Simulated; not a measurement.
# Fe2P2O8, PBE +U: a self-consistent calculation at fixed positions

Program: an electronic-structure code (development build), plane waves with its own PAW datasets. The cell is a known structure type with other elements put in, at an estimated volume. It was generated, and needn't be a real material.

## Input

Lengths are in Å, energies in eV and positions fractional. Keys for the starting density, mixing and convergence are left out.

```yaml
crystal:
  lattice:
    - [3.78609209, 2.4721072, 0.0]
    - [0.18061376, 2.4721072, 3.97731965]
    - [3.96670585, 0.0, 3.97731965]
  atoms:
    - { symbol: Fe, position: [0.0, 0.0, 0.0] }
    - { symbol: Fe, position: [0.5, 0.5, 0.5] }
    - { symbol: P, position: [0.25, 0.25, 0.25] }
    - { symbol: P, position: [0.75, 0.75, 0.75] }
    - { symbol: O, position: [0.18, 0.82, 0.51] }
    - { symbol: O, position: [0.68, 0.32, 0.01] }
    - { symbol: O, position: [0.32, 0.68, 0.99] }
    - { symbol: O, position: [0.82, 0.18, 0.49] }
    - { symbol: O, position: [0.23, 0.27, 0.544] }
    - { symbol: O, position: [0.73, 0.77, 0.044] }
    - { symbol: O, position: [0.27, 0.23, 0.956] }
    - { symbol: O, position: [0.77, 0.73, 0.456] }
kpoints:
  mp_grid: { grid: [5, 5, 5], shift: [0.0, 0.0, 0.0] }
magnetization:
  spin_polarized: true
scf:
  occupations: { method: gaussian, width: 0.2445 }
hamiltonian:
  pseudopotentials: { kind: paw }
  xc: pbe
  hubbard:
    projectors: all-electron-atomic
    sites: [{ species: Fe, l: d, u_eff: 1.11 }]
basis:
  ecutwfc: 420
```

## Result

- Free energy: -14997.1574 eV per cell, -1249.7631 eV per atom (its zero depends on the PAW datasets)
- Energy extrapolated to zero smearing: -14997.1164 eV per cell
- Valence electrons: 90
- k-points at the start of the run: 39
- Spin: collinear
- Total spin moment of the cell: about 1.9 μB

Electrons near each atom are the smooth valence density's integral over a sphere (radii in Å: Fe 1.40, P 1.39, O 0.95). The spheres may overlap, only waves up to 11 Å⁻¹ are summed, and the values aren't ionic charges. The spin moments are the program's own, from other spheres that don't overlap.

| Atom | Electrons | Spin moment, μB |
|---|---|---|
| Fe 1 | 20.42 | 0.67 |
| Fe 2 | 20.42 | 0.67 |
| P 3 | 11.43 | 0.00 |
| P 4 | 11.43 | 0.00 |
| O 5 | 6.35 | 0.01 |
| O 6 | 6.35 | 0.01 |
| O 7 | 6.35 | 0.01 |
| O 8 | 6.35 | 0.01 |
| O 9 | 6.19 | 0.06 |
| O 10 | 6.19 | 0.06 |
| O 11 | 6.19 | 0.06 |
| O 12 | 6.19 | 0.06 |

Long-wave Fourier components of the smooth valence density, as its integral over the cell times exp(-iG·r), in electrons:

| h k l | d, Å | Re | Im |
|---|---|---|---|
| 0 1 1 | 3.977 | 19.1 | 0.00 |
| 1 0 1 | 3.782 | 16.4 | 0.00 |
| 1 1 2 | 2.805 | 26.8 | 0.00 |
| 1 -1 0 | 2.681 | 29.3 | 0.00 |
| 1 1 0 | 2.472 | 18.4 | 0.00 |
| 1 0 -1 | 2.100 | 7.02 | 0.00 |
| 1 2 1 | 2.100 | 7.02 | 0.00 |
| 0 1 -1 | 2.069 | 11.6 | 0.00 |
| 2 1 1 | 2.069 | 11.6 | 0.00 |
| 0 2 2 | 1.989 | 2.54 | 0.00 |
| 2 0 2 | 1.891 | -2.64 | 0.00 |
| 0 0 2 | 1.855 | 36.0 | 0.00 |
| 2 2 2 | 1.855 | 36.0 | 0.00 |
| 0 2 0 | 1.817 | -2.51 | 0.00 |

This state isn't known to be the ground state.
